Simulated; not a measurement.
# Cu2Sc2O4Na2Be2As2, PBE: a self-consistent calculation at fixed positions

Program: an electronic-structure code (development build), plane waves with its own PAW datasets. The cell is a stack of two films. It was generated, and needn't be a real material.

## Input

Lengths are in Å, energies in eV and positions fractional. Keys for the starting density, mixing and convergence are left out.

```yaml
crystal:
  lattice:
    - [3.545073, -0.000176, 0.000621]
    - [0.000509, -10.257096, -0.001905]
    - [0.001214, 0.001288, 6.937161]
  atoms:
    - { symbol: Cu, position: [0.16174, 0.821275, 0.074644] }
    - { symbol: Cu, position: [0.165995, 0.32182, 0.347622] }
    - { symbol: Sc, position: [0.663343, 0.571271, 0.203765] }
    - { symbol: Sc, position: [0.6532, 0.073357, 0.203749] }
    - { symbol: O, position: [0.169427, 0.66341, 0.066088] }
    - { symbol: O, position: [0.170138, 0.160318, 0.346542] }
    - { symbol: O, position: [0.154834, 0.979699, 0.065761] }
    - { symbol: O, position: [0.151783, 0.483149, 0.341452] }
    - { symbol: Na, position: [0.990048, 0.873391, 0.698174] }
    - { symbol: Na, position: [0.9822, 0.374365, 0.699835] }
    - { symbol: Be, position: [0.486811, 0.622881, 0.546483] }
    - { symbol: Be, position: [0.488271, 0.124919, 0.85466] }
    - { symbol: As, position: [0.480874, 0.124597, 0.546332] }
    - { symbol: As, position: [0.487504, 0.625602, 0.857746] }
kpoints:
  mp_grid: { grid: [5, 2, 3], shift: [0.5, 0.5, 0.5] }
magnetization:
  spin_polarized: false
scf:
  occupations: { method: fermi_dirac }
  lower_state_search: "off"
hamiltonian:
  pseudopotentials: { kind: paw }
  xc: pbe
basis:
  ecutwfc: 420
```

## Result

- Free energy: -32659.3708 eV per cell, -2332.8122 eV per atom (its zero depends on the PAW datasets)
- Energy extrapolated to zero smearing: -32659.3497 eV per cell
- Valence electrons: 136
- k-points at the start of the run: 15
- Spin: not polarised

Electrons near each atom are the smooth valence density's integral over a sphere (radii in Å: Cu 1.40, Sc 1.40, O 0.95, Na 1.40, Be 1.31, As 1.40). The spheres may overlap, only waves up to 11 Å⁻¹ are summed, and the values aren't ionic charges.

| Atom | Electrons |
|---|---|
| Cu 1 | 20.43 |
| Cu 2 | 20.18 |
| Sc 3 | 9.72 |
| Sc 4 | 9.71 |
| O 5 | 5.92 |
| O 6 | 5.92 |
| O 7 | 5.78 |
| O 8 | 5.76 |
| Na 9 | 8.24 |
| Na 10 | 8.27 |
| Be 11 | 1.60 |
| Be 12 | 1.61 |
| As 13 | 14.58 |
| As 14 | 14.40 |

Long-wave Fourier components of the smooth valence density, as its integral over the cell times exp(-iG·r), in electrons:

| h k l | d, Å | Re | Im |
|---|---|---|---|
| 0 1 0 | 10.257 | -0.03 | 0.19 |
| 0 0 1 | 6.937 | 4.93 | -23.0 |
| 0 1 -1 | 5.747 | 13.7 | 44.3 |
| 0 1 1 | 5.745 | -10.5 | 44.1 |
| 0 2 0 | 5.128 | -5.07 | -6.90 |
| 0 2 -1 | 4.125 | 0.48 | -0.74 |
| 0 2 1 | 4.123 | 0.18 | -0.97 |
| 1 0 0 | 3.545 | 8.86 | -31.9 |
| 0 0 2 | 3.469 | -8.89 | -7.17 |
| 0 3 0 | 3.419 | -0.27 | -0.41 |
| 1 1 0 | 3.351 | -0.42 | -0.19 |
| 1 -1 0 | 3.350 | -0.11 | -1.39 |
| 0 1 -2 | 3.286 | -4.16 | 35.9 |
| 0 1 2 | 3.285 | 36.7 | -16.1 |

This state isn't known to be the ground state.
